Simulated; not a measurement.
# SbNaF6, r2SCAN: a self-consistent calculation at fixed positions

Program: an electronic-structure code (development build), plane waves with its own PAW datasets. The cell matches entry 2101697 of the Crystallography Open Database, at 1.034 times its volume per atom.

## Input

Lengths are in Å, energies in eV and positions fractional. Keys for the starting density, mixing and convergence are left out.

```yaml
crystal:
  lattice:
    - [0.0, 4.14479374, 4.14479374]
    - [4.14479374, 0.0, 4.14479374]
    - [4.14479374, 4.14479374, 0.0]
  atoms:
    - { symbol: Sb, position: [0.0, 0.0, 0.0] }
    - { symbol: Na, position: [0.5, 0.5, 0.5] }
    - { symbol: F, position: [0.774, 0.226, 0.226] }
    - { symbol: F, position: [0.226, 0.774, 0.226] }
    - { symbol: F, position: [0.226, 0.774, 0.774] }
    - { symbol: F, position: [0.774, 0.226, 0.774] }
    - { symbol: F, position: [0.226, 0.226, 0.774] }
    - { symbol: F, position: [0.774, 0.774, 0.226] }
kpoints:
  mp_grid: { grid: [4, 4, 4], shift: [0.0, 0.0, 0.0] }
magnetization:
  spin_polarized: false
scf:
  occupations: { method: fermi_dirac, width: 0.0119 }
  lower_state_search: "off"
hamiltonian:
  pseudopotentials: { kind: paw }
  xc: r2scan
basis:
  ecutwfc: 500
```

## Result

- Free energy: -12850.6334 eV per cell, -1606.3292 eV per atom (its zero depends on the PAW datasets)
- Energy extrapolated to zero smearing: -12850.6334 eV per cell
- Valence electrons: 66
- k-points at the start of the run: 8
- Spin: not polarised

Electrons near each atom are the smooth valence density's integral over a sphere (radii in Å: Sb 1.40, Na 1.40, F 0.96). The spheres may overlap, only waves up to 11 Å⁻¹ are summed, and the values aren't ionic charges.

| Atom | Electrons |
|---|---|
| Sb 1 | 14.51 |
| Na 2 | 8.36 |
| F 3 | 6.79 |
| F 4 | 6.79 |
| F 5 | 6.79 |
| F 6 | 6.79 |
| F 7 | 6.79 |
| F 8 | 6.79 |

Long-wave Fourier components of the smooth valence density, as its integral over the cell times exp(-iG·r), in electrons:

| h k l | d, Å | Re | Im |
|---|---|---|---|
| 0 0 1 | 4.786 | 9.43 | 0.00 |
| 0 1 0 | 4.786 | 9.43 | 0.00 |
| 1 0 0 | 4.786 | 9.43 | 0.00 |
| 1 1 1 | 4.786 | 9.43 | 0.00 |
| 0 1 1 | 4.145 | 30.9 | 0.00 |
| 1 0 1 | 4.145 | 30.9 | 0.00 |
| 1 1 0 | 4.145 | 30.9 | 0.00 |
| 0 1 -1 | 2.931 | 5.18 | 0.00 |
| 1 0 -1 | 2.931 | 5.18 | 0.00 |
| 1 1 2 | 2.931 | 5.18 | 0.00 |
| 1 2 1 | 2.931 | 5.18 | 0.00 |
| 1 -1 0 | 2.931 | 5.18 | 0.00 |
| 2 1 1 | 2.931 | 5.18 | 0.00 |
| 0 0 2 | 2.393 | -13.9 | 0.00 |

This state isn't known to be the ground state.
